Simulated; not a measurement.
# AuTe2Si4Al6Sn, PBE: a self-consistent calculation at fixed positions

Program: an electronic-structure code (development build), plane waves with its own PAW datasets. The cell is a crystal's, with a point defect. It was generated, and needn't be a real material.

## Input

Lengths are in Å, energies in eV and positions fractional. Keys for the starting density, mixing and convergence are left out.

```yaml
crystal:
  lattice:
    - [1.979128, 3.794595, 0.082559]
    - [-2.130354, 3.881905, 0.109876]
    - [-0.059406, -2.112214, 16.809653]
  atoms:
    - { symbol: Au, position: [0.016774, 0.020489, 0.005666] }
    - { symbol: Te, position: [0.500165, 0.430632, 0.310646] }
    - { symbol: Te, position: [0.573629, 0.573375, 0.700641] }
    - { symbol: Si, position: [0.192334, 0.041106, 0.39577] }
    - { symbol: Si, position: [0.859639, 0.844185, 0.603957] }
    - { symbol: Al, position: [0.700033, 0.617245, 0.042831] }
    - { symbol: Al, position: [0.225611, 0.319802, 0.934544] }
    - { symbol: Al, position: [0.809026, 0.834102, 0.445711] }
    - { symbol: Al, position: [0.167701, 0.208648, 0.56005] }
    - { symbol: Si, position: [0.765791, 0.770013, 0.204014] }
    - { symbol: Si, position: [0.220348, 0.266031, 0.795004] }
    - { symbol: Al, position: [0.08282, 0.033633, 0.156332] }
    - { symbol: Al, position: [0.972083, 0.912171, 0.858885] }
    - { symbol: Sn, position: [0.356348, 0.392285, 0.093696] }
kpoints:
  mp_grid: { grid: [5, 5, 1], shift: [0.5, 0.0, 0.5] }
magnetization:
  spin_polarized: false
scf:
  occupations: { method: fermi_dirac }
  lower_state_search: "off"
hamiltonian:
  pseudopotentials: { kind: paw }
  xc: pbe
basis:
  ecutwfc: 420
```

## Result

- Free energy: -38894.7330 eV per cell, -2778.1952 eV per atom (its zero depends on the PAW datasets)
- Energy extrapolated to zero smearing: -38894.6319 eV per cell
- Valence electrons: 99
- k-points at the start of the run: 13
- Spin: not polarised

Electrons near each atom are the smooth valence density's integral over a sphere (radii in Å: Au 1.40, Te 1.40, Si 1.40, Al 1.40, Sn 1.40). The spheres may overlap, only waves up to 11 Å⁻¹ are summed, and the values aren't ionic charges.

| Atom | Electrons |
|---|---|
| Au 1 | 18.45 |
| Te 2 | 14.07 |
| Te 3 | 14.04 |
| Si 4 | 3.37 |
| Si 5 | 3.30 |
| Al 6 | 2.87 |
| Al 7 | 2.45 |
| Al 8 | 2.09 |
| Al 9 | 2.03 |
| Si 10 | 3.31 |
| Si 11 | 3.31 |
| Al 12 | 2.49 |
| Al 13 | 2.16 |
| Sn 14 | 12.78 |

Long-wave Fourier components of the smooth valence density, as its integral over the cell times exp(-iG·r), in electrons:

| h k l | d, Å | Re | Im |
|---|---|---|---|
| 0 0 1 | 16.856 | 18.9 | -7.58 |
| 0 0 2 | 8.428 | 1.98 | -11.0 |
| 0 0 3 | 5.619 | 31.3 | -14.6 |
| 0 0 4 | 4.214 | 8.38 | -9.45 |
| 1 1 0 | 3.818 | 25.1 | 1.85 |
| 1 1 -1 | 3.806 | -7.78 | 9.51 |
| 0 1 0 | 3.682 | -9.62 | -6.48 |
| 1 1 1 | 3.646 | 22.7 | 0.92 |
| 0 1 -1 | 3.626 | 20.6 | -9.61 |
| 1 1 -2 | 3.616 | 0.03 | 1.24 |
| 0 1 1 | 3.569 | 1.59 | -4.54 |
| 1 0 0 | 3.555 | -8.46 | -4.43 |
| 1 0 -1 | 3.519 | 20.9 | -13.0 |
| 1 0 1 | 3.439 | 7.57 | -4.66 |

This state isn't known to be the ground state.
